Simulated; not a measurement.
# WFeBa2O6, PBE: a self-consistent calculation at fixed positions

Program: an electronic-structure code (development build), plane waves with its own PAW datasets. The cell matches entry 1531103 of the Crystallography Open Database, at 1.023 times its volume per atom.

## Input

Lengths are in Å, energies in eV and positions fractional. Keys for the starting density, mixing and convergence are left out.

```yaml
crystal:
  lattice:
    - [-2.894165, 2.894165, 4.086229]
    - [2.894165, -2.894165, 4.086229]
    - [2.894165, 2.894165, -4.086229]
  atoms:
    - { symbol: W, position: [0.0, 0.0, 0.0] }
    - { symbol: Fe, position: [0.5, 0.5, 0.0] }
    - { symbol: Ba, position: [0.75, 0.25, 0.5] }
    - { symbol: Ba, position: [0.25, 0.75, 0.5] }
    - { symbol: O, position: [0.24, 0.238, 0.478] }
    - { symbol: O, position: [0.238, 0.76, 0.998] }
    - { symbol: O, position: [0.76, 0.762, 0.522] }
    - { symbol: O, position: [0.762, 0.24, 0.002] }
    - { symbol: O, position: [0.236, 0.236, 0.0] }
    - { symbol: O, position: [0.764, 0.764, 0.0] }
kpoints:
  mp_grid: { grid: [4, 4, 5], shift: [0.5, 0.5, 0.0] }
magnetization:
  spin_polarized: false
scf:
  occupations: { method: fermi_dirac }
  lower_state_search: "off"
hamiltonian:
  pseudopotentials: { kind: paw }
  xc: pbe
basis:
  ecutwfc: 420
```

## Result

- Free energy: -30176.6499 eV per cell, -3017.6650 eV per atom (its zero depends on the PAW datasets)
- Energy extrapolated to zero smearing: -30176.6166 eV per cell
- Valence electrons: 86
- k-points at the start of the run: 40
- Spin: not polarised

Electrons near each atom are the smooth valence density's integral over a sphere (radii in Å: W 1.40, Fe 1.40, Ba 1.40, O 0.95). The spheres may overlap, only waves up to 11 Å⁻¹ are summed, and the values aren't ionic charges.

| Atom | Electrons |
|---|---|
| W 1 | 13.31 |
| Fe 2 | 15.49 |
| Ba 3 | 7.39 |
| Ba 4 | 7.39 |
| O 5 | 5.69 |
| O 6 | 5.69 |
| O 7 | 5.69 |
| O 8 | 5.69 |
| O 9 | 5.71 |
| O 10 | 5.71 |

Long-wave Fourier components of the smooth valence density, as its integral over the cell times exp(-iG·r), in electrons:

| h k l | d, Å | Re | Im |
|---|---|---|---|
| 0 1 0 | 4.724 | -0.96 | 0.00 |
| 0 1 -1 | 4.724 | -0.96 | 0.00 |
| 1 0 0 | 4.724 | -0.96 | 0.00 |
| 1 0 -1 | 4.724 | -0.96 | 0.00 |
| 0 0 1 | 4.093 | 22.1 | 0.00 |
| 1 -1 0 | 4.093 | 22.1 | 0.00 |
| 1 1 -1 | 4.086 | 22.2 | 0.00 |
| 1 -1 1 | 2.894 | 15.7 | 0.00 |
| 1 -1 -1 | 2.894 | 15.7 | 0.00 |
| 0 2 -1 | 2.892 | 15.8 | 0.00 |
| 1 1 0 | 2.892 | 15.8 | 0.00 |
| 1 1 -2 | 2.892 | 15.8 | 0.00 |
| 2 0 -1 | 2.892 | 15.8 | 0.00 |
| 0 1 1 | 2.468 | -5.06 | 0.00 |

This state isn't known to be the ground state.
